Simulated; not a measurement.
# CeCu5, PBEsol: a self-consistent calculation at fixed positions

Program: an electronic-structure code (development build), plane waves with its own PAW datasets. The cell matches entry 1524545 of the Crystallography Open Database, at 0.978 times its volume per atom.

## Input

Lengths are in Å, energies in eV and positions fractional. Keys for the starting density, mixing and convergence are left out.

```yaml
crystal:
  lattice:
    - [5.09339186, 0.0, 0.0]
    - [-2.54669593, 4.41101037, 0.0]
    - [0.0, 0.0, 4.09377276]
  atoms:
    - { symbol: Ce, position: [0.0, 0.0, 0.0] }
    - { symbol: Cu, position: [0.3333, 0.6667, 0.0] }
    - { symbol: Cu, position: [0.6666, 0.3333, 0.0] }
    - { symbol: Cu, position: [0.5, 0.0, 0.5] }
    - { symbol: Cu, position: [0.5, 0.5, 0.5] }
    - { symbol: Cu, position: [0.0, 0.5, 0.5] }
kpoints:
  mp_grid: { grid: [4, 4, 5], shift: [0.0, 0.0, 0.5] }
magnetization:
  spin_polarized: false
scf:
  occupations: { method: fermi_dirac, width: 0.0149 }
  lower_state_search: "off"
hamiltonian:
  pseudopotentials: { kind: paw }
  xc: pbesol
basis:
  ecutwfc: 420
```

## Result

- Free energy: -39428.9956 eV per cell, -6571.4993 eV per atom (its zero depends on the PAW datasets)
- Energy extrapolated to zero smearing: -39428.9921 eV per cell
- Valence electrons: 107
- k-points at the start of the run: 21
- Spin: not polarised

Electrons near each atom are the smooth valence density's integral over a sphere (radii in Å: Ce 1.40, Cu 1.40). The spheres may overlap, only waves up to 11 Å⁻¹ are summed, and the values aren't ionic charges.

| Atom | Electrons |
|---|---|
| Ce 1 | 9.37 |
| Cu 2 | 18.72 |
| Cu 3 | 18.72 |
| Cu 4 | 18.75 |
| Cu 5 | 18.75 |
| Cu 6 | 18.75 |

Long-wave Fourier components of the smooth valence density, as its integral over the cell times exp(-iG·r), in electrons:

| h k l | d, Å | Re | Im |
|---|---|---|---|
| 0 1 0 | 4.411 | -25.9 | 0.00 |
| 1 0 0 | 4.411 | -25.9 | -0.01 |
| 1 -1 0 | 4.411 | -25.9 | -0.01 |
| 0 0 1 | 4.094 | -9.36 | 0.00 |
| 0 1 1 | 3.001 | 4.57 | 0.00 |
| 0 1 -1 | 3.001 | 4.57 | 0.00 |
| 1 0 1 | 3.001 | 4.56 | 0.00 |
| 1 0 -1 | 3.001 | 4.56 | 0.00 |
| 1 -1 1 | 3.001 | 4.56 | 0.00 |
| 1 -1 -1 | 3.001 | 4.56 | 0.00 |
| 1 1 0 | 2.547 | 16.6 | 0.01 |
| 1 -2 0 | 2.547 | 16.6 | 0.01 |
| 2 -1 0 | 2.547 | 16.6 | 0.02 |
| 0 2 0 | 2.205 | 26.6 | 0.00 |

This state isn't known to be the ground state.
